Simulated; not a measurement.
# Pu4, r2SCAN +U: a self-consistent calculation at fixed positions

Program: an electronic-structure code (development build), plane waves with its own PAW datasets. The cell matches entry 9008588 of the Crystallography Open Database, at 1.036 times its volume per atom.

## Input

Lengths are in Å, energies in eV and positions fractional. Keys for the starting density, mixing and convergence are left out.

```yaml
crystal:
  lattice:
    - [1.59798142, 2.91812341, 10.28187998]
    - [3.19596283, 2.91812341, 5.14093999]
    - [1.59798142, 5.83624681, 5.14093999]
  atoms:
    - { symbol: Pu, position: [0.0, 0.0, 0.0], spin: 5.0 }
    - { symbol: Pu, position: [0.5, 0.5, 0.5], spin: -5.0 }
    - { symbol: Pu, position: [0.125, 0.125, 0.125], spin: 5.0 }
    - { symbol: Pu, position: [0.625, 0.625, 0.625], spin: -5.0 }
kpoints:
  mp_grid: { grid: [4, 8, 6], shift: [0.0, 0.0, 0.5] }
magnetization:
  spin_polarized: true
scf:
  occupations: { method: fermi_dirac }
hamiltonian:
  pseudopotentials: { kind: paw }
  xc: r2scan
  hubbard:
    projectors: all-electron-ortho-atomic
    sites: [{ species: Pu, l: f, u_eff: 6.95 }]
basis:
  ecutwfc: 500
```

## Result

- Free energy: -60307.0825 eV per cell, -15076.7706 eV per atom (its zero depends on the PAW datasets)
- Energy extrapolated to zero smearing: -60307.0260 eV per cell
- Valence electrons: 64
- k-points at the start of the run: 96
- Spin: collinear
- Total spin moment of the cell: about 0.0 μB

Electrons near each atom are the smooth valence density's integral over a sphere (radii in Å: Pu 1.40). The spheres may overlap, only waves up to 11 Å⁻¹ are summed, and the values aren't ionic charges. The spin moments are the program's own, from other spheres that don't overlap.

| Atom | Electrons | Spin moment, μB |
|---|---|---|
| Pu 1 | 13.57 | 4.99 |
| Pu 2 | 13.57 | -4.99 |
| Pu 3 | 13.57 | 4.99 |
| Pu 4 | 13.57 | -4.99 |

Long-wave Fourier components of the smooth valence density, as the integral over the cell of the density times exp(-iG·r), in electrons:

| h k l | d, Å | Re | Im |
|---|---|---|---|
| 2 2 2 | 2.704 | 12.8 | 12.8 |
| 0 1 1 | 2.704 | 12.8 | -12.8 |
| 1 1 0 | 2.704 | 12.8 | -12.8 |
| 1 0 1 | 2.704 | 12.8 | -12.8 |
| 4 2 2 | 2.571 | 23.2 | 0.00 |
| 3 2 3 | 2.538 | 22.9 | 0.00 |
| 1 0 -1 | 2.538 | 22.9 | 0.00 |
| 4 3 3 | 2.170 | 8.41 | -8.41 |
| 2 0 0 | 2.170 | 8.41 | -8.41 |
| 3 2 1 | 2.170 | 8.43 | 8.43 |
| 3 1 2 | 2.170 | 8.47 | 8.47 |
| 5 3 4 | 1.929 | 0.00 | 0.05 |
| 6 4 4 | 1.658 | 3.58 | 3.58 |
| 4 1 1 | 1.658 | 3.59 | 3.59 |

This state isn't known to be the ground state. An open f shell has many self-consistent states, and a run often ends in a higher one.
